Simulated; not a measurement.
# Er4Ir4Ru4, r2SCAN: a self-consistent calculation at fixed positions

Program: an electronic-structure code (development build), plane waves with its own PAW datasets. The cell is a known structure type with other elements put in, at an estimated volume. It was generated, and needn't be a real material.

## Input

Lengths are in Å, energies in eV and positions fractional. Keys for the starting density, mixing and convergence are left out.

```yaml
crystal:
  lattice:
    - [6.075137, 0.0, 0.0]
    - [0.0, 6.075137, 0.0]
    - [0.0, 0.0, 6.075137]
  atoms:
    - { symbol: Er, position: [0.1325, 0.1325, 0.1325] }
    - { symbol: Er, position: [0.3675, 0.8675, 0.6325] }
    - { symbol: Er, position: [0.6325, 0.3675, 0.8675] }
    - { symbol: Er, position: [0.8675, 0.6325, 0.3675] }
    - { symbol: Ir, position: [0.423, 0.423, 0.423] }
    - { symbol: Ir, position: [0.077, 0.577, 0.923] }
    - { symbol: Ir, position: [0.923, 0.077, 0.577] }
    - { symbol: Ir, position: [0.577, 0.923, 0.077] }
    - { symbol: Ru, position: [0.839, 0.839, 0.839] }
    - { symbol: Ru, position: [0.661, 0.161, 0.339] }
    - { symbol: Ru, position: [0.339, 0.661, 0.161] }
    - { symbol: Ru, position: [0.161, 0.339, 0.661] }
kpoints:
  mp_grid: { grid: [3, 3, 3], shift: [0.5, 0.5, 0.5] }
magnetization:
  spin_polarized: false
scf:
  occupations: { method: fermi_dirac }
  lower_state_search: standard
hamiltonian:
  pseudopotentials: { kind: paw }
  xc: r2scan
basis:
  ecutwfc: 500
```

## Result

- Free energy: -119744.2075 eV per cell, -9978.6840 eV per atom (its zero depends on the PAW datasets)
- Energy extrapolated to zero smearing: -119743.4087 eV per cell
- Valence electrons: 220
- k-points at the start of the run: 4
- Spin: not polarised

Electrons near each atom are the smooth valence density's integral over a sphere (radii in Å: Er 1.40, Ir 1.40, Ru 1.40). The spheres may overlap, only waves up to 11 Å⁻¹ are summed, and the values aren't ionic charges.

| Atom | Electrons |
|---|---|
| Er 1 | 20.00 |
| Er 2 | 20.00 |
| Er 3 | 20.00 |
| Er 4 | 20.00 |
| Ir 5 | 16.87 |
| Ir 6 | 16.87 |
| Ir 7 | 16.87 |
| Ir 8 | 16.87 |
| Ru 9 | 16.18 |
| Ru 10 | 16.18 |
| Ru 11 | 16.18 |
| Ru 12 | 16.18 |

Long-wave Fourier components of the smooth valence density, as its integral over the cell times exp(-iG·r), in electrons:

| h k l | d, Å | Re | Im |
|---|---|---|---|
| 0 1 1 | 4.296 | 0.00 | 8.72 |
| 0 1 -1 | 4.296 | 0.00 | 8.72 |
| 1 0 1 | 4.296 | 0.00 | 8.72 |
| 1 0 -1 | 4.296 | 0.00 | -8.72 |
| 1 1 0 | 4.296 | 0.00 | 8.72 |
| 1 -1 0 | 4.296 | 0.00 | 8.72 |
| 1 1 1 | 3.507 | -5.72 | 3.53 |
| 1 1 -1 | 3.507 | -5.72 | -3.53 |
| 1 -1 1 | 3.507 | -5.72 | -3.53 |
| 1 -1 -1 | 3.507 | -5.72 | 3.53 |
| 0 0 2 | 3.038 | 0.28 | 0.00 |
| 0 2 0 | 3.038 | 0.28 | 0.00 |
| 2 0 0 | 3.038 | 0.28 | 0.00 |
| 0 1 2 | 2.717 | 0.00 | -45.6 |

This state isn't known to be the ground state.
